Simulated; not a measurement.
# C2RhRb2, PBE with spin-orbit coupling: a self-consistent calculation at fixed positions

Program: an electronic-structure code (development build), plane waves with its own PAW datasets. The cell is a known structure type with other elements put in, then strained and with its atoms displaced. It was generated, and needn't be a real material.

## Input

Lengths are in Å, energies in eV and positions fractional. Keys for the starting density, mixing and convergence are left out.

```yaml
crystal:
  lattice:
    - [5.257508, 0.00923, -0.024894]
    - [-2.620761, 4.574124, -0.008411]
    - [-0.024225, -0.023437, 5.071311]
  atoms:
    - { symbol: C, position: [0.004482, 0.999771, 0.377272] }
    - { symbol: C, position: [0.993376, 0.992697, 0.614835] }
    - { symbol: Rh, position: [0.007496, 0.009106, 0.006734] }
    - { symbol: Rb, position: [0.343138, 0.672494, 0.281547] }
    - { symbol: Rb, position: [0.67551, 0.337638, 0.725625] }
kpoints:
  mp_grid: { grid: [4, 4, 4], shift: [0.5, 0.0, 0.5] }
magnetization:
  noncollinear: true
  spin_orbit: true
scf:
  occupations: { method: fermi_dirac }
hamiltonian:
  pseudopotentials: { kind: paw_fr }
  xc: pbe
basis:
  ecutwfc: 420
```

## Result

- Free energy: -13440.4348 eV per cell, -2688.0870 eV per atom (its zero depends on the PAW datasets)
- Energy extrapolated to zero smearing: -13440.3563 eV per cell
- Valence electrons: 43
- k-points at the start of the run: 32
- Spin: spinor wavefunctions, with every site's spin moment under 0.01 μB

Electrons near each atom are the smooth valence density's integral over a sphere (radii in Å: C 1.06, Rh 1.40, Rb 1.40). The spheres may overlap, only waves up to 11 Å⁻¹ are summed, and the values aren't ionic charges.

| Atom | Electrons |
|---|---|
| C 1 | 4.55 |
| C 2 | 4.45 |
| Rh 3 | 16.56 |
| Rb 4 | 7.49 |
| Rb 5 | 7.49 |

Long-wave Fourier components of the smooth valence density, as its integral over the cell times exp(-iG·r), in electrons:

| h k l | d, Å | Re | Im |
|---|---|---|---|
| 0 0 1 | 5.071 | 7.23 | -0.69 |
| 0 1 0 | 4.579 | 14.3 | -0.44 |
| 1 0 0 | 4.566 | 14.2 | -0.24 |
| 1 -1 0 | 4.553 | 14.2 | 0.19 |
| 1 0 -1 | 3.415 | 17.2 | -0.31 |
| 0 1 -1 | 3.414 | 0.50 | -0.10 |
| 1 -1 -1 | 3.394 | 0.51 | 0.81 |
| 0 1 1 | 3.383 | 16.8 | -1.85 |
| 1 -1 1 | 3.381 | 16.8 | -0.86 |
| 1 0 1 | 3.372 | 0.35 | -0.58 |
| 1 1 0 | 2.644 | 20.2 | -1.48 |
| 1 -2 0 | 2.636 | 20.2 | 0.50 |
| 2 -1 0 | 2.629 | 20.1 | -0.97 |
| 0 0 2 | 2.535 | 3.38 | -0.52 |

A later search on this cell and these settings reached a state 3.2 meV per atom lower, so the state above isn't the ground state.
